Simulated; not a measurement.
# Cl6Sc6, a composed functional: a self-consistent calculation at fixed positions

Program: an electronic-structure code (development build), plane waves with its own PAW datasets. The cell is a slab in vacuum. It was generated, and needn't be a real material.

## Input

Lengths are in Å, energies in eV and positions fractional. Keys for the starting density, mixing and convergence are left out.

```yaml
crystal:
  lattice:
    - [3.505036, 0.0, 0.0]
    - [-1.602889, 9.08968, 0.0]
    - [0.0, 0.0, 20.680761]
  atoms:
    - { symbol: Cl, position: [0.017595, 0.223623, 0.13236] }
    - { symbol: Cl, position: [0.516341, 0.204557, 0.268719] }
    - { symbol: Cl, position: [0.027919, 0.273779, 0.418576] }
    - { symbol: Cl, position: [0.335249, 0.84204, 0.099154] }
    - { symbol: Cl, position: [0.809951, 0.886938, 0.250043] }
    - { symbol: Cl, position: [0.370153, 0.879712, 0.398628] }
    - { symbol: Sc, position: [0.222952, 0.642308, 0.021364] }
    - { symbol: Sc, position: [0.691031, 0.680661, 0.166414] }
    - { symbol: Sc, position: [0.277218, 0.71496, 0.317744] }
    - { symbol: Sc, position: [0.562017, 0.354871, 0.089701] }
    - { symbol: Sc, position: [0.088305, 0.398975, 0.222653] }
    - { symbol: Sc, position: [0.688743, 0.447549, 0.363488] }
kpoints:
  mp_grid: { grid: [5, 2, 1], shift: [0.5, 0.0, 0.0] }
magnetization:
  spin_polarized: false
scf:
  occupations: { method: fermi_dirac }
  lower_state_search: "off"
hamiltonian:
  pseudopotentials: { kind: paw }
  xc: { exchange: slater, correlation: lyp }
basis:
  ecutwfc: 420
```

## Result

- Free energy: -18581.7030 eV per cell, -1548.4752 eV per atom (its zero depends on the PAW datasets)
- Energy extrapolated to zero smearing: -18581.4650 eV per cell
- Valence electrons: 108
- k-points at the start of the run: 6
- Spin: not polarised

Electrons near each atom are the smooth valence density's integral over a sphere (radii in Å: Cl 1.28, Sc 1.40). The spheres may overlap, only waves up to 11 Å⁻¹ are summed, and the values aren't ionic charges.

| Atom | Electrons |
|---|---|
| Cl 1 | 6.38 |
| Cl 2 | 6.13 |
| Cl 3 | 6.13 |
| Cl 4 | 6.21 |
| Cl 5 | 6.16 |
| Cl 6 | 6.16 |
| Sc 7 | 9.42 |
| Sc 8 | 9.48 |
| Sc 9 | 9.62 |
| Sc 10 | 9.75 |
| Sc 11 | 9.53 |
| Sc 12 | 9.40 |

Long-wave Fourier components of the smooth valence density, as its integral over the cell times exp(-iG·r), in electrons:

| h k l | d, Å | Re | Im |
|---|---|---|---|
| 0 0 1 | 20.681 | 13.4 | -75.7 |
| 0 0 2 | 10.340 | -15.0 | -5.92 |
| 0 1 0 | 9.090 | -21.7 | 4.70 |
| 0 1 1 | 8.321 | -6.25 | 18.6 |
| 0 1 -1 | 8.321 | -9.02 | -7.71 |
| 0 0 3 | 6.894 | 7.77 | -17.0 |
| 0 1 2 | 6.827 | -2.45 | 3.70 |
| 0 1 -2 | 6.827 | 0.96 | -1.28 |
| 0 1 3 | 5.493 | -8.71 | 14.9 |
| 0 1 -3 | 5.493 | -2.93 | 5.81 |
| 0 0 4 | 5.170 | -11.8 | -6.31 |
| 0 2 0 | 4.545 | -22.3 | 15.1 |
| 0 1 4 | 4.494 | 8.60 | 6.24 |
| 0 1 -4 | 4.494 | -3.74 | 0.67 |

This state isn't known to be the ground state.
